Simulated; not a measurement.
# O4K2Ni2, r2SCAN: a self-consistent calculation at fixed positions

Program: an electronic-structure code (development build), plane waves with its own PAW datasets. The cell is a known structure type with other elements put in, then strained and with its atoms displaced. It was generated, and needn't be a real material.

## Input

Lengths are in Å, energies in eV and positions fractional. Keys for the starting density, mixing and convergence are left out.

```yaml
crystal:
  lattice:
    - [3.920494, -0.016929, 0.027357]
    - [-0.016929, 3.833947, 0.02643]
    - [0.056766, 0.054844, 7.660098]
  atoms:
    - { symbol: O, position: [0.73618, 0.254859, 0.001612] }
    - { symbol: O, position: [0.249142, 0.721528, 0.992652] }
    - { symbol: K, position: [0.21684, 0.262485, 0.651168] }
    - { symbol: K, position: [0.748045, 0.745237, 0.343161] }
    - { symbol: Ni, position: [0.245348, 0.226759, 0.073741] }
    - { symbol: Ni, position: [0.777764, 0.781704, 0.927559] }
    - { symbol: O, position: [0.224586, 0.249453, 0.331821] }
    - { symbol: O, position: [0.752033, 0.740345, 0.693303] }
kpoints:
  mp_grid: { grid: [5, 5, 3], shift: [0.5, 0.0, 0.5] }
magnetization:
  spin_polarized: true
scf:
  occupations: { method: fermi_dirac }
hamiltonian:
  pseudopotentials: { kind: paw }
  xc: r2scan
total_charge: 1
basis:
  ecutwfc: 500
```

## Result

- Free energy: -17054.6953 eV per cell, -2131.8369 eV per atom (its zero depends on the PAW datasets)
- Energy extrapolated to zero smearing: -17054.6374 eV per cell
- Valence electrons: 77
- k-points at the start of the run: 38
- Spin: collinear
- Total spin moment of the cell: about 6.2 μB

Electrons near each atom are the smooth valence density's integral over a sphere (radii in Å: O 0.95, K 1.40, Ni 1.38). The spheres may overlap, only waves up to 11 Å⁻¹ are summed, and the values aren't ionic charges. The spin moments are the program's own, from other spheres that don't overlap.

| Atom | Electrons | Spin moment, μB |
|---|---|---|
| O 1 | 5.64 | 0.29 |
| O 2 | 5.63 | 0.29 |
| K 3 | 7.87 | 0.01 |
| K 4 | 7.83 | 0.01 |
| Ni 5 | 17.62 | 1.64 |
| Ni 6 | 17.98 | 1.78 |
| O 7 | 5.42 | 0.85 |
| O 8 | 5.46 | 0.84 |

Long-wave Fourier components of the smooth valence density, as its integral over the cell times exp(-iG·r), in electrons:

| h k l | d, Å | Re | Im |
|---|---|---|---|
| 0 0 1 | 7.659 | 28.0 | 0.30 |
| 1 0 0 | 3.920 | 4.67 | -0.10 |
| 0 1 0 | 3.833 | 3.04 | -0.26 |
| 0 0 2 | 3.829 | 17.1 | 1.07 |
| 1 0 1 | 3.510 | -10.5 | 1.91 |
| 1 0 -1 | 3.469 | 12.8 | -0.73 |
| 0 1 1 | 3.448 | -8.26 | 0.45 |
| 0 1 -1 | 3.409 | 15.8 | 0.91 |
| 1 0 2 | 2.759 | -21.6 | -0.29 |
| 1 -1 0 | 2.753 | 34.6 | 0.66 |
| 1 1 0 | 2.729 | -33.4 | 1.80 |
| 0 1 2 | 2.729 | -20.7 | -0.48 |
| 1 0 -2 | 2.720 | 22.6 | -2.37 |
| 0 1 -2 | 2.690 | 24.8 | -2.11 |

This state isn't known to be the ground state.
